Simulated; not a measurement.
# Sb4Nb4Te4, r2SCAN: a self-consistent calculation at fixed positions

Program: an electronic-structure code (development build), plane waves with its own PAW datasets. The cell is a known structure type with other elements put in, then strained and with its atoms displaced. It was generated, and needn't be a real material.

## Input

Lengths are in Å, energies in eV and positions fractional. Keys for the starting density, mixing and convergence are left out.

```yaml
crystal:
  lattice:
    - [17.923097, 0.085045, -0.199156]
    - [0.019438, 3.976179, 0.018406]
    - [-0.045667, 0.018465, 4.057545]
  atoms:
    - { symbol: Sb, position: [0.50814, 0.736105, 0.255164] }
    - { symbol: Sb, position: [0.994375, 0.248417, 0.68475] }
    - { symbol: Sb, position: [0.003556, 0.783247, 0.256945] }
    - { symbol: Sb, position: [0.504638, 0.249102, 0.744286] }
    - { symbol: Nb, position: [0.353796, 0.237358, 0.282338] }
    - { symbol: Nb, position: [0.133894, 0.705834, 0.739859] }
    - { symbol: Nb, position: [0.859753, 0.245495, 0.257645] }
    - { symbol: Nb, position: [0.638971, 0.758116, 0.738986] }
    - { symbol: Te, position: [0.188337, 0.219205, 0.229468] }
    - { symbol: Te, position: [0.306783, 0.739223, 0.735596] }
    - { symbol: Te, position: [0.682195, 0.223884, 0.219677] }
    - { symbol: Te, position: [0.807741, 0.747894, 0.713133] }
kpoints:
  mp_grid: { grid: [1, 5, 5], shift: [0.0, 0.0, 0.5] }
magnetization:
  spin_polarized: false
scf:
  occupations: { method: gaussian, width: 0.05 }
  lower_state_search: "off"
hamiltonian:
  pseudopotentials: { kind: paw }
  xc: r2scan
basis:
  ecutwfc: 500
```

## Result

- Free energy: -72227.5555 eV per cell, -6018.9630 eV per atom (its zero depends on the PAW datasets)
- Energy extrapolated to zero smearing: -72227.5440 eV per cell
- Valence electrons: 176
- k-points at the start of the run: 13
- Spin: not polarised

Electrons near each atom are the smooth valence density's integral over a sphere (radii in Å: Sb 1.40, Nb 1.40, Te 1.40). The spheres may overlap, only waves up to 11 Å⁻¹ are summed, and the values aren't ionic charges.

| Atom | Electrons |
|---|---|
| Sb 1 | 13.26 |
| Sb 2 | 13.35 |
| Sb 3 | 13.34 |
| Sb 4 | 13.26 |
| Nb 5 | 11.09 |
| Nb 6 | 11.10 |
| Nb 7 | 11.10 |
| Nb 8 | 11.17 |
| Te 9 | 14.19 |
| Te 10 | 14.19 |
| Te 11 | 14.22 |
| Te 12 | 14.19 |

Long-wave Fourier components of the smooth valence density, as its integral over the cell times exp(-iG·r), in electrons:

| h k l | d, Å | Re | Im |
|---|---|---|---|
| 1 0 0 | 17.919 | 0.22 | 1.07 |
| 2 0 0 | 8.960 | 3.91 | -4.25 |
| 3 0 0 | 5.973 | 1.61 | 5.52 |
| 4 0 0 | 4.480 | 12.5 | -5.99 |
| 0 0 1 | 4.057 | -9.02 | -0.77 |
| 0 1 0 | 3.976 | 3.63 | -0.24 |
| 1 0 -1 | 3.976 | -3.52 | 0.71 |
| 1 0 1 | 3.938 | -4.70 | -0.75 |
| 1 1 0 | 3.890 | 0.97 | 1.94 |
| 1 -1 0 | 3.873 | 1.65 | 1.92 |
| 2 0 -1 | 3.727 | -4.78 | -5.32 |
| 2 0 1 | 3.665 | -3.90 | -6.93 |
| 2 1 0 | 3.647 | 2.56 | -1.26 |
| 2 -1 0 | 3.621 | -3.82 | -0.22 |

This state isn't known to be the ground state.
